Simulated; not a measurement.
# In2Fe2O6, a composed functional +U: a self-consistent calculation at fixed positions

Program: an electronic-structure code (development build), plane waves with its own PAW datasets. The cell is a known structure type with other elements put in, at an estimated volume, with no exact symmetry. It was generated, and needn't be a real material.

## Input

Lengths are in Å, energies in eV and positions fractional. Keys for the starting density, mixing and convergence are left out.

```yaml
crystal:
  lattice:
    - [5.4294526, 0.0, 0.0]
    - [-4.832e-05, 3.21229379, -4.43983783]
    - [-2.71462916, 1.54876083, 4.43983783]
  atoms:
    - { symbol: In, position: [0.0863, 0.54186, 0.73753] }
    - { symbol: In, position: [0.5868, 0.0422, 0.7379] }
    - { symbol: Fe, position: [0.3075, 0.2047, 0.1768] }
    - { symbol: Fe, position: [0.8055, 0.7033, 0.179] }
    - { symbol: O, position: [0.016, 0.408, 0.206] }
    - { symbol: O, position: [0.464, 0.393, 0.041] }
    - { symbol: O, position: [0.529, 0.903, 0.064] }
    - { symbol: O, position: [0.633, 0.4, 0.663] }
    - { symbol: O, position: [0.984, 0.888, 0.652] }
    - { symbol: O, position: [0.116, 0.885, 0.204] }
kpoints:
  mp_grid: { grid: [4, 4, 5], shift: [0.0, 0.0, 0.0] }
magnetization:
  spin_polarized: false
scf:
  occupations: { method: fermi_dirac }
  lower_state_search: "off"
hamiltonian:
  pseudopotentials: { kind: paw }
  xc: { exchange: { slater: 0.7, b88: 0.3 }, correlation: lda }
  hubbard:
    projectors: all-electron-ortho-atomic
    sites: [{ species: Fe, l: d, u: 7.18, j: 0.7 }]
basis:
  ecutwfc: 420
```

## Result

- Free energy: -23297.2677 eV per cell, -2329.7268 eV per atom (its zero depends on the PAW datasets)
- Energy extrapolated to zero smearing: -23297.1905 eV per cell
- Valence electrons: 94
- k-points at the start of the run: 42
- Spin: not polarised

Electrons near each atom are the smooth valence density's integral over a sphere (radii in Å: In 1.40, Fe 1.40, O 0.95). The spheres may overlap, only waves up to 11 Å⁻¹ are summed, and the values aren't ionic charges.

| Atom | Electrons |
|---|---|
| In 1 | 11.38 |
| In 2 | 11.34 |
| Fe 3 | 16.21 |
| Fe 4 | 16.60 |
| O 5 | 5.63 |
| O 6 | 5.64 |
| O 7 | 5.62 |
| O 8 | 5.62 |
| O 9 | 5.64 |
| O 10 | 5.63 |

Eigenvalues of the Hubbard occupation matrices (for one spin):

- Fe 3 3d: 0.17 0.17 0.96 0.96 0.97
- Fe 4 3d: 0.34 0.34 0.45 0.99 0.99

Long-wave Fourier components of the smooth valence density, as its integral over the cell times exp(-iG·r), in electrons:

| h k l | d, Å | Re | Im |
|---|---|---|---|
| 0 1 0 | 4.495 | -0.65 | 0.50 |
| 1 0 0 | 4.440 | 0.38 | 0.17 |
| 1 0 -1 | 4.440 | -0.97 | 0.16 |
| 0 1 -1 | 4.440 | -0.93 | -0.34 |
| 0 0 1 | 3.857 | 16.6 | -9.52 |
| 1 -1 0 | 3.857 | 5.48 | -18.7 |
| 1 1 -1 | 3.857 | -0.15 | -18.6 |
| 1 1 0 | 2.740 | -24.7 | 13.3 |
| 1 -1 -1 | 2.740 | 17.1 | 20.9 |
| 0 2 -1 | 2.740 | -6.98 | -26.1 |
| 1 -1 1 | 2.715 | -4.08 | -24.3 |
| 1 1 -2 | 2.715 | 14.9 | -20.9 |
| 2 0 -1 | 2.715 | -23.8 | -9.31 |
| 0 1 1 | 2.340 | 0.43 | -0.82 |

This state isn't known to be the ground state.
